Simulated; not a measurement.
# O6WSr2Mn, a composed functional +U: a self-consistent calculation at fixed positions

Program: an electronic-structure code (development build), plane waves with its own PAW datasets. The cell is a known structure type with other elements put in, at an estimated volume. It was generated, and needn't be a real material.

## Input

Lengths are in Å, energies in eV and positions fractional. Keys for the starting density, mixing and convergence are left out.

```yaml
crystal:
  lattice:
    - [0.0, 3.975246, 3.975246]
    - [3.975246, 0.0, 3.975246]
    - [3.975246, 3.975246, 0.0]
  atoms:
    - { symbol: O, position: [0.75, 0.25, 0.25] }
    - { symbol: O, position: [0.25, 0.75, 0.25] }
    - { symbol: O, position: [0.25, 0.75, 0.75] }
    - { symbol: O, position: [0.75, 0.25, 0.75] }
    - { symbol: O, position: [0.25, 0.25, 0.75] }
    - { symbol: O, position: [0.75, 0.75, 0.25] }
    - { symbol: W, position: [0.0, 0.0, 0.0], spin: 1.0 }
    - { symbol: Sr, position: [0.25, 0.25, 0.25] }
    - { symbol: Sr, position: [0.75, 0.75, 0.75] }
    - { symbol: Mn, position: [0.5, 0.5, 0.5], spin: 4.5 }
kpoints:
  mp_grid: { grid: [4, 4, 4], shift: [0.0, 0.0, 0.0] }
magnetization:
  spin_polarized: true
scf:
  occupations: { method: fermi_dirac }
hamiltonian:
  pseudopotentials: { kind: paw }
  xc:
    exchange: { pbe: { weight: 1.0, kappa: 0.515, mu: 0.1598 } }
    correlation: lda
  hubbard: { sites: [{ species: Mn, l: d, u_eff: 6.95 }], projectors: atomic }
basis:
  ecutwfc: 420
```

## Result

- Free energy: -24795.1981 eV per cell, -2479.5198 eV per atom (its zero depends on the PAW datasets)
- Energy extrapolated to zero smearing: -24795.1793 eV per cell
- Valence electrons: 85
- k-points at the start of the run: 8
- Spin: collinear
- Total spin moment of the cell: about 4.9 μB

Electrons near each atom are the smooth valence density's integral over a sphere (radii in Å: O 0.95, W 1.40, Sr 1.40, Mn 1.40). The spheres may overlap, only waves up to 11 Å⁻¹ are summed, and the values aren't ionic charges. The spin moments are the program's own, from other spheres that don't overlap.

| Atom | Electrons | Spin moment, μB |
|---|---|---|
| O 1 | 5.76 | 0.02 |
| O 2 | 5.76 | 0.02 |
| O 3 | 5.76 | 0.02 |
| O 4 | 5.76 | 0.02 |
| O 5 | 5.76 | 0.02 |
| O 6 | 5.76 | 0.02 |
| W 7 | 13.00 | 0.06 |
| Sr 8 | 8.02 | 0.00 |
| Sr 9 | 8.02 | 0.00 |
| Mn 10 | 15.10 | 3.98 |

Eigenvalues of the Hubbard occupation matrices (spin up; spin down):

- Mn 10 3d: 0.98 0.98 0.99 0.99 0.99; 0.07 0.07 0.07 0.21 0.21

Long-wave Fourier components of the smooth valence density, as the integral over the cell of the density times exp(-iG·r), in electrons:

| h k l | d, Å | Re | Im |
|---|---|---|---|
| 0 1 0 | 4.590 | -2.39 | 0.00 |
| 1 0 0 | 4.590 | -2.39 | 0.00 |
| 1 1 1 | 4.590 | -2.39 | 0.00 |
| 0 0 1 | 4.590 | -2.39 | 0.00 |
| 0 1 1 | 3.975 | 19.2 | 0.00 |
| 1 0 1 | 3.975 | 19.2 | 0.00 |
| 1 1 0 | 3.975 | 19.2 | 0.00 |
| 0 1 -1 | 2.811 | 16.4 | 0.00 |
| 1 0 -1 | 2.811 | 16.4 | 0.00 |
| 1 1 2 | 2.811 | 16.4 | 0.00 |
| 1 2 1 | 2.811 | 16.4 | 0.00 |
| 1 -1 0 | 2.811 | 16.4 | 0.00 |
| 2 1 1 | 2.811 | 16.4 | 0.00 |
| 0 1 2 | 2.397 | -3.60 | 0.00 |

This state isn't known to be the ground state.
